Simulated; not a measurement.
# O8Cd4Sn2, PBE: a self-consistent calculation at fixed positions

Program: an electronic-structure code (development build), plane waves with its own PAW datasets. The cell is a slab in vacuum. It was generated, and needn't be a real material.

## Input

Lengths are in Å, energies in eV and positions fractional. Keys for the starting density, mixing and convergence are left out.

```yaml
crystal:
  lattice:
    - [10.049473, 0.0, 0.0]
    - [-0.039086, -6.497101, 0.0]
    - [0.0, 0.0, 19.44612708]
  atoms:
    - { symbol: O, position: [0.319322, 0.134865, 0.54753893] }
    - { symbol: O, position: [0.696226, 0.597318, 0.45174276] }
    - { symbol: O, position: [0.186953, 0.777381, 0.47347572] }
    - { symbol: O, position: [0.792394, 0.981273, 0.51562358] }
    - { symbol: Cd, position: [0.316875, 0.033854, 0.43710503] }
    - { symbol: Cd, position: [0.67514, 0.707136, 0.56289497] }
    - { symbol: Cd, position: [0.178561, 0.411888, 0.50441519] }
    - { symbol: Cd, position: [0.829067, 0.336606, 0.48951611] }
    - { symbol: Sn, position: [0.006715, 0.853272, 0.5052445] }
    - { symbol: Sn, position: [0.507432, 0.479792, 0.43850662] }
    - { symbol: O, position: [0.04183, 0.131027, 0.45835787] }
    - { symbol: O, position: [0.93927, 0.593549, 0.55777306] }
    - { symbol: O, position: [0.472477, 0.514056, 0.53148507] }
    - { symbol: O, position: [0.541912, 0.219255, 0.47494251] }
kpoints:
  mp_grid: { grid: [2, 3, 1], shift: [0.5, 0.0, 0.0] }
magnetization:
  spin_polarized: false
scf:
  occupations: { method: fermi_dirac }
  lower_state_search: "off"
hamiltonian:
  pseudopotentials: { kind: paw }
  xc: pbe
efield:
  axis: 3
  dipole_correction: true
basis:
  ecutwfc: 420
```

## Result

- Free energy: -49589.3143 eV per cell, -3542.0939 eV per atom (its zero depends on the PAW datasets)
- Energy extrapolated to zero smearing: -49589.1395 eV per cell
- Valence electrons: 156
- k-points at the start of the run: 3
- Spin: not polarised

Electrons near each atom are the smooth valence density's integral over a sphere (radii in Å: O 0.95, Cd 1.40, Sn 1.40). The spheres may overlap, only waves up to 11 Å⁻¹ are summed, and the values aren't ionic charges.

| Atom | Electrons |
|---|---|
| O 1 | 5.30 |
| O 2 | 5.54 |
| O 3 | 5.57 |
| O 4 | 5.43 |
| Cd 5 | 18.52 |
| Cd 6 | 18.47 |
| Cd 7 | 18.43 |
| Cd 8 | 18.48 |
| Sn 9 | 12.36 |
| Sn 10 | 12.97 |
| O 11 | 5.51 |
| O 12 | 5.48 |
| O 13 | 5.55 |
| O 14 | 5.50 |

Long-wave Fourier components of the smooth valence density, as its integral over the cell times exp(-iG·r), in electrons:

| h k l | d, Å | Re | Im |
|---|---|---|---|
| 0 0 1 | 19.446 | -149 | -5.04 |
| 1 0 0 | 10.049 | -0.06 | 0.91 |
| 0 0 2 | 9.723 | 129 | 9.05 |
| 1 0 1 | 8.928 | -11.9 | 3.53 |
| 1 0 -1 | 8.928 | 8.18 | -5.18 |
| 1 0 2 | 6.988 | 24.8 | -6.99 |
| 1 0 -2 | 6.988 | -10.7 | 8.13 |
| 0 1 0 | 6.497 | -16.2 | -4.22 |
| 0 0 3 | 6.482 | -100 | -11.4 |
| 0 1 1 | 6.162 | 6.16 | 0.40 |
| 0 1 -1 | 6.162 | 25.4 | 9.85 |
| 1 -1 0 | 5.471 | 24.3 | -19.7 |
| 1 0 3 | 5.447 | -35.7 | 8.70 |
| 1 0 -3 | 5.447 | 7.46 | -9.08 |

This state isn't known to be the ground state.
